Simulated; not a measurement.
# Rh2Te4, PBE: a self-consistent calculation at fixed positions

Program: an electronic-structure code (development build), plane waves with its own PAW datasets. The cell matches entry 1538719 of the Crystallography Open Database, at 1.001 times its volume per atom.

## Input

Lengths are in Å, energies in eV and positions fractional. Keys for the starting density, mixing and convergence are left out.

```yaml
crystal:
  lattice:
    - [1.96590194, 3.40504221, 0.0]
    - [-1.96590194, 3.40504221, 5.44449789]
    - [3.93180388, 0.0, 5.44449789]
  atoms:
    - { symbol: Rh, position: [0.0, 0.0, 0.0], spin: 1.0 }
    - { symbol: Rh, position: [0.5, 0.5, 0.5], spin: 1.0 }
    - { symbol: Te, position: [0.375, 0.2917, 0.9583] }
    - { symbol: Te, position: [0.875, 0.7917, 0.4583] }
    - { symbol: Te, position: [0.125, 0.2083, 0.5417] }
    - { symbol: Te, position: [0.625, 0.7083, 0.0417] }
kpoints:
  mp_grid: { grid: [5, 3, 3], shift: [0.5, 0.0, 0.0] }
magnetization:
  spin_polarized: true
scf:
  occupations: { method: fermi_dirac }
hamiltonian:
  pseudopotentials: { kind: paw }
  xc: pbe
basis:
  ecutwfc: 420
```

## Result

- Free energy: -40727.9482 eV per cell, -6787.9914 eV per atom (its zero depends on the PAW datasets)
- Energy extrapolated to zero smearing: -40727.9006 eV per cell
- Valence electrons: 98
- k-points at the start of the run: 23
- Spin: collinear, with every site's spin moment under 0.01 μB

Electrons near each atom are the smooth valence density's integral over a sphere (radii in Å: Rh 1.40, Te 1.40). The spheres may overlap, only waves up to 11 Å⁻¹ are summed, and the values aren't ionic charges.

| Atom | Electrons |
|---|---|
| Rh 1 | 16.46 |
| Rh 2 | 16.46 |
| Te 3 | 14.11 |
| Te 4 | 14.11 |
| Te 5 | 14.11 |
| Te 6 | 14.11 |

Long-wave Fourier components of the smooth valence density, as its integral over the cell times exp(-iG·r), in electrons:

| h k l | d, Å | Re | Im |
|---|---|---|---|
| 0 1 1 | 5.444 | 29.2 | 0.00 |
| 1 0 1 | 3.405 | 2.97 | 0.00 |
| 1 1 0 | 3.405 | 2.97 | 0.00 |
| 0 1 -1 | 3.405 | 2.95 | 0.00 |
| 1 0 -1 | 2.887 | -10.6 | 0.00 |
| 1 1 2 | 2.887 | -10.6 | 0.00 |
| 1 -1 0 | 2.887 | 52.0 | 0.00 |
| 1 2 1 | 2.887 | 52.0 | 0.00 |
| 0 0 2 | 2.887 | 52.0 | 0.00 |
| 0 2 0 | 2.887 | -10.6 | 0.00 |
| 0 2 2 | 2.722 | -14.6 | 0.00 |
| 1 -2 -1 | 2.126 | 27.4 | 0.00 |
| 1 -1 -2 | 2.126 | 27.6 | 0.00 |
| 1 2 3 | 2.126 | 27.6 | 0.00 |

This state isn't known to be the ground state.
